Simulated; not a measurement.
# Si2Cs4F12, PBE: a self-consistent calculation at fixed positions

Program: an electronic-structure code (development build), plane waves with its own PAW datasets. The cell is strained, with displaced atoms. It was generated, and needn't be a real material.

## Input

Lengths are in Å, energies in eV and positions fractional. Keys for the starting density, mixing and convergence are left out.

```yaml
crystal:
  lattice:
    - [-4.429021, -0.006349, 4.34301]
    - [4.511426, 0.038359, 4.425415]
    - [0.044708, 8.678415, 0.03201]
  atoms:
    - { symbol: Si, position: [0.996548, 0.010549, 0.001819] }
    - { symbol: Si, position: [0.518479, 0.501605, 0.51294] }
    - { symbol: Cs, position: [0.012614, 0.488388, 0.246667] }
    - { symbol: Cs, position: [0.522891, 0.994868, 0.751617] }
    - { symbol: Cs, position: [0.011889, 0.50971, 0.751685] }
    - { symbol: Cs, position: [0.494119, 0.0132, 0.249022] }
    - { symbol: F, position: [0.297078, 0.72239, 0.504844] }
    - { symbol: F, position: [0.791331, 0.226975, 0.997874] }
    - { symbol: F, position: [0.002068, 0.001117, 0.221521] }
    - { symbol: F, position: [0.51057, 0.496751, 0.7068] }
    - { symbol: F, position: [0.205485, 0.781404, 0.011868] }
    - { symbol: F, position: [0.70191, 0.278461, 0.497914] }
    - { symbol: F, position: [0.005057, 0.997365, 0.789319] }
    - { symbol: F, position: [0.513943, 0.494164, 0.309353] }
    - { symbol: F, position: [0.219873, 0.191834, 0.987525] }
    - { symbol: F, position: [0.698292, 0.693723, 0.508347] }
    - { symbol: F, position: [0.282766, 0.305963, 0.499525] }
    - { symbol: F, position: [0.787968, 0.792975, 0.002175] }
kpoints:
  mp_grid: { grid: [3, 3, 2], shift: [0.0, 0.0, 0.5] }
magnetization:
  spin_polarized: false
scf:
  occupations: { method: fermi_dirac }
  lower_state_search: "off"
hamiltonian:
  pseudopotentials: { kind: paw }
  xc: pbe
basis:
  ecutwfc: 420
```

## Result

- Free energy: -33675.8642 eV per cell, -1870.8813 eV per atom (its zero depends on the PAW datasets)
- Energy extrapolated to zero smearing: -33675.8642 eV per cell
- Valence electrons: 128
- k-points at the start of the run: 9
- Spin: not polarised

Electrons near each atom are the smooth valence density's integral over a sphere (radii in Å: Si 1.40, Cs 1.40, F 0.96). The spheres may overlap, only waves up to 11 Å⁻¹ are summed, and the values aren't ionic charges.

| Atom | Electrons |
|---|---|
| Si 1 | 4.68 |
| Si 2 | 6.23 |
| Cs 3 | 6.71 |
| Cs 4 | 6.71 |
| Cs 5 | 6.71 |
| Cs 6 | 6.71 |
| F 7 | 6.69 |
| F 8 | 6.69 |
| F 9 | 6.68 |
| F 10 | 6.78 |
| F 11 | 6.68 |
| F 12 | 6.72 |
| F 13 | 6.70 |
| F 14 | 6.75 |
| F 15 | 6.73 |
| F 16 | 6.81 |
| F 17 | 6.70 |
| F 18 | 6.69 |

Long-wave Fourier components of the smooth valence density, as its integral over the cell times exp(-iG·r), in electrons:

| h k l | d, Å | Re | Im |
|---|---|---|---|
| 0 0 1 | 8.678 | -1.17 | 0.78 |
| 0 1 0 | 6.318 | -0.51 | -0.70 |
| 1 0 0 | 6.202 | -0.96 | 0.40 |
| 0 1 1 | 5.138 | 23.0 | -0.30 |
| 0 1 -1 | 5.078 | 25.3 | 0.71 |
| 1 0 -1 | 5.050 | 25.5 | 0.29 |
| 1 0 1 | 5.041 | 23.7 | -0.87 |
| 1 -1 0 | 4.470 | 10.4 | -1.21 |
| 1 1 0 | 4.384 | 12.2 | -0.67 |
| 0 0 2 | 4.339 | 11.8 | 0.62 |
| 1 -1 -1 | 3.990 | -0.80 | -2.42 |
| 1 -1 1 | 3.957 | -2.65 | -0.17 |
| 1 1 1 | 3.924 | -2.46 | -0.15 |
| 1 1 -1 | 3.901 | -1.78 | 1.03 |

This state isn't known to be the ground state.
